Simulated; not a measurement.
# Hg3Er3, r2SCAN: a self-consistent calculation at fixed positions

Program: an electronic-structure code (development build), plane waves with its own PAW datasets. The cell is a slab in vacuum. It was generated, and needn't be a real material.

## Input

Lengths are in Å, energies in eV and positions fractional. Keys for the starting density, mixing and convergence are left out.

```yaml
crystal:
  lattice:
    - [3.620275, 0.0, 0.0]
    - [0.004776, -3.621873, 0.0]
    - [0.0, 0.0, 26.06679228]
  atoms:
    - { symbol: Hg, position: [0.484829, 0.505774, 0.3956339] }
    - { symbol: Hg, position: [0.498403, 0.507612, 0.53469887] }
    - { symbol: Hg, position: [0.493598, 0.499443, 0.67391462] }
    - { symbol: Er, position: [0.993654, 0.997797, 0.32608539] }
    - { symbol: Er, position: [0.998183, 0.018729, 0.46679495] }
    - { symbol: Er, position: [0.006259, 0.992818, 0.60469677] }
kpoints:
  mp_grid: { grid: [5, 5, 1], shift: [0.5, 0.5, 0.0] }
magnetization:
  spin_polarized: false
scf:
  occupations: { method: fermi_dirac }
  lower_state_search: standard
hamiltonian:
  pseudopotentials: { kind: paw }
  xc: r2scan
efield:
  axis: 3
  dipole_correction: true
basis:
  ecutwfc: 500
```

## Result

- Free energy: -77775.6541 eV per cell, -12962.6090 eV per atom (its zero depends on the PAW datasets)
- Energy extrapolated to zero smearing: -77775.0823 eV per cell
- Valence electrons: 126
- k-points at the start of the run: 13
- Spin: not polarised

Electrons near each atom are the smooth valence density's integral over a sphere (radii in Å: Hg 1.40, Er 1.40). The spheres may overlap, only waves up to 11 Å⁻¹ are summed, and the values aren't ionic charges.

| Atom | Electrons |
|---|---|
| Hg 1 | 18.76 |
| Hg 2 | 18.78 |
| Hg 3 | 18.59 |
| Er 4 | 19.95 |
| Er 5 | 20.00 |
| Er 6 | 20.00 |

Long-wave Fourier components of the smooth valence density, as the integral over the cell of the density times exp(-iG·r), in electrons:

| h k l | d, Å | Re | Im |
|---|---|---|---|
| 0 0 1 | 26.067 | -93.0 | -0.73 |
| 0 0 2 | 13.033 | 24.0 | 0.17 |
| 0 0 3 | 8.689 | 22.7 | 1.16 |
| 0 0 4 | 6.517 | -20.7 | -1.54 |
| 0 0 5 | 5.213 | -6.22 | -0.11 |
| 0 0 6 | 4.345 | 18.6 | 3.11 |
| 0 0 7 | 3.724 | -5.36 | -5.36 |
| 0 1 0 | 3.622 | 5.24 | 0.21 |
| 1 0 0 | 3.620 | 5.39 | -1.91 |
| 0 1 1 | 3.587 | -4.37 | -14.5 |
| 0 1 -1 | 3.587 | -3.51 | 14.8 |
| 1 0 1 | 3.586 | -3.38 | -13.2 |
| 1 0 -1 | 3.586 | -4.78 | 16.2 |
| 0 1 2 | 3.490 | 2.12 | 6.90 |

This state isn't known to be the ground state. Spin polarisation was switched off, and a magnetic state may lie much lower.
